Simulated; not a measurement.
# Rb2O6N2, PBEsol: a self-consistent calculation at fixed positions

Program: an electronic-structure code (development build), plane waves with its own PAW datasets. The cell is a known structure type with other elements put in, at an estimated volume, with no exact symmetry. It was generated, and needn't be a real material.

## Input

Lengths are in Å, energies in eV and positions fractional. Keys for the starting density, mixing and convergence are left out.

```yaml
crystal:
  lattice:
    - [5.57262165, 0.02092764, 0.00256269]
    - [0.01913236, 5.25994751, 0.00425419]
    - [0.0021695, 0.00393984, 4.73548917]
  atoms:
    - { symbol: Rb, position: [0.995984, 0.499578, 0.599315] }
    - { symbol: Rb, position: [0.503738, 0.000511, 0.399014] }
    - { symbol: O, position: [0.000132, 0.996254, 0.262153] }
    - { symbol: O, position: [0.497072, 0.506569, 0.738236] }
    - { symbol: O, position: [0.189893, 0.995057, 0.870368] }
    - { symbol: O, position: [0.808145, 0.00365, 0.875815] }
    - { symbol: O, position: [0.688021, 0.496291, 0.125123] }
    - { symbol: O, position: [0.318425, 0.496536, 0.132078] }
    - { symbol: "N", position: [0.998758, 0.011559, 0.99459] }
    - { symbol: "N", position: [0.498052, 0.499298, 0.994872] }
kpoints:
  mp_grid: { grid: [3, 4, 4], shift: [0.0, 0.5, 0.0] }
magnetization:
  spin_polarized: false
scf:
  occupations: { method: fermi_dirac }
  lower_state_search: "off"
hamiltonian:
  pseudopotentials: { kind: paw }
  xc: pbesol
basis:
  ecutwfc: 420
```

## Result

- Free energy: -10550.9999 eV per cell, -1055.1000 eV per atom (its zero depends on the PAW datasets)
- Energy extrapolated to zero smearing: -10550.9999 eV per cell
- Valence electrons: 64
- k-points at the start of the run: 24
- Spin: not polarised

Electrons near each atom are the smooth valence density's integral over a sphere (radii in Å: Rb 1.40, O 0.95, N 1.02). The spheres may overlap, only waves up to 11 Å⁻¹ are summed, and the values aren't ionic charges.

| Atom | Electrons |
|---|---|
| Rb 1 | 7.48 |
| Rb 2 | 7.48 |
| O 3 | 5.96 |
| O 4 | 6.08 |
| O 5 | 6.06 |
| O 6 | 6.09 |
| O 7 | 6.06 |
| O 8 | 6.13 |
| N 9 | 7.03 |
| N 10 | 7.25 |

Long-wave Fourier components of the smooth valence density, as the integral over the cell of the density times exp(-iG·r), in electrons:

| h k l | d, Å | Re | Im |
|---|---|---|---|
| 1 0 0 | 5.572 | -0.38 | 0.33 |
| 0 1 0 | 5.260 | -0.02 | -0.20 |
| 0 0 1 | 4.736 | 11.5 | 0.07 |
| 1 1 0 | 3.839 | 14.0 | -0.14 |
| 1 -1 0 | 3.811 | 13.5 | 0.29 |
| 1 0 1 | 3.610 | -0.13 | 1.76 |
| 1 0 -1 | 3.607 | -0.35 | -1.51 |
| 0 1 1 | 3.522 | -0.21 | -2.05 |
| 0 1 -1 | 3.517 | 0.32 | 1.30 |
| 1 1 1 | 2.985 | 17.0 | -0.01 |
| 1 1 -1 | 2.980 | 15.9 | -0.25 |
| 1 -1 -1 | 2.970 | 16.2 | 0.31 |
| 1 -1 1 | 2.968 | 15.9 | -0.08 |
| 2 0 0 | 2.786 | 9.07 | 0.41 |

This state isn't known to be the ground state.
